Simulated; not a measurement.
# BRu2Ge2, a composed functional: a self-consistent calculation at fixed positions

Program: an electronic-structure code (development build), plane waves with its own PAW datasets. The cell is a crystal's, with a point defect. It was generated, and needn't be a real material.

## Input

Lengths are in Å, energies in eV and positions fractional. Keys for the starting density, mixing and convergence are left out.

```yaml
crystal:
  lattice:
    - [-0.021398, 3.862512, 0.000295]
    - [3.899628, -0.021398, 0.005441]
    - [1.932772, 1.920213, -4.47823]
  atoms:
    - { symbol: B, position: [0.983428, 0.993856, 0.017374] }
    - { symbol: Ru, position: [0.743945, 0.240911, 0.511107] }
    - { symbol: Ge, position: [0.252194, 0.748365, 0.498054] }
    - { symbol: Ru, position: [0.378886, 0.385217, 0.251427] }
    - { symbol: Ge, position: [0.621678, 0.636011, 0.749271] }
kpoints:
  mp_grid: { grid: [5, 5, 4], shift: [0.0, 0.0, 0.5] }
magnetization:
  spin_polarized: false
scf:
  occupations: { method: fermi_dirac }
  lower_state_search: "off"
hamiltonian:
  pseudopotentials: { kind: paw }
  xc: { exchange: { b88: 0.76, rpbe: 0.24 }, correlation: pbesol }
basis:
  ecutwfc: 420
```

## Result

- Free energy: -20570.9219 eV per cell, -4114.1844 eV per atom (its zero depends on the PAW datasets)
- Energy extrapolated to zero smearing: -20570.8723 eV per cell
- Valence electrons: 63
- k-points at the start of the run: 50
- Spin: not polarised

Electrons near each atom are the smooth valence density's integral over a sphere (radii in Å: B 1.15, Ru 1.40, Ge 1.40). The spheres may overlap, only waves up to 11 Å⁻¹ are summed, and the values aren't ionic charges.

| Atom | Electrons |
|---|---|
| B 1 | 2.17 |
| Ru 2 | 16.05 |
| Ge 3 | 14.00 |
| Ru 4 | 16.11 |
| Ge 5 | 14.24 |

Long-wave Fourier components of the smooth valence density, as its integral over the cell times exp(-iG·r), in electrons:

| h k l | d, Å | Re | Im |
|---|---|---|---|
| 0 0 1 | 4.481 | -22.3 | -0.50 |
| 0 1 0 | 3.579 | -13.2 | 0.17 |
| 0 1 1 | 3.572 | -13.2 | 1.88 |
| 1 0 0 | 3.547 | -14.6 | 0.35 |
| 1 0 1 | 3.547 | -13.6 | -0.09 |
| 1 -1 0 | 2.759 | 1.06 | 1.67 |
| 1 1 1 | 2.729 | 1.02 | -1.56 |
| 0 1 -1 | 2.375 | 11.1 | -0.94 |
| 0 1 2 | 2.368 | 11.1 | -0.68 |
| 1 0 -1 | 2.363 | 12.8 | 1.70 |
| 1 0 2 | 2.363 | 13.2 | -1.65 |
| 1 -1 1 | 2.352 | 15.8 | 0.07 |
| 1 -1 -1 | 2.348 | 16.7 | -0.71 |
| 1 1 0 | 2.333 | 16.5 | -0.18 |

This state isn't known to be the ground state.
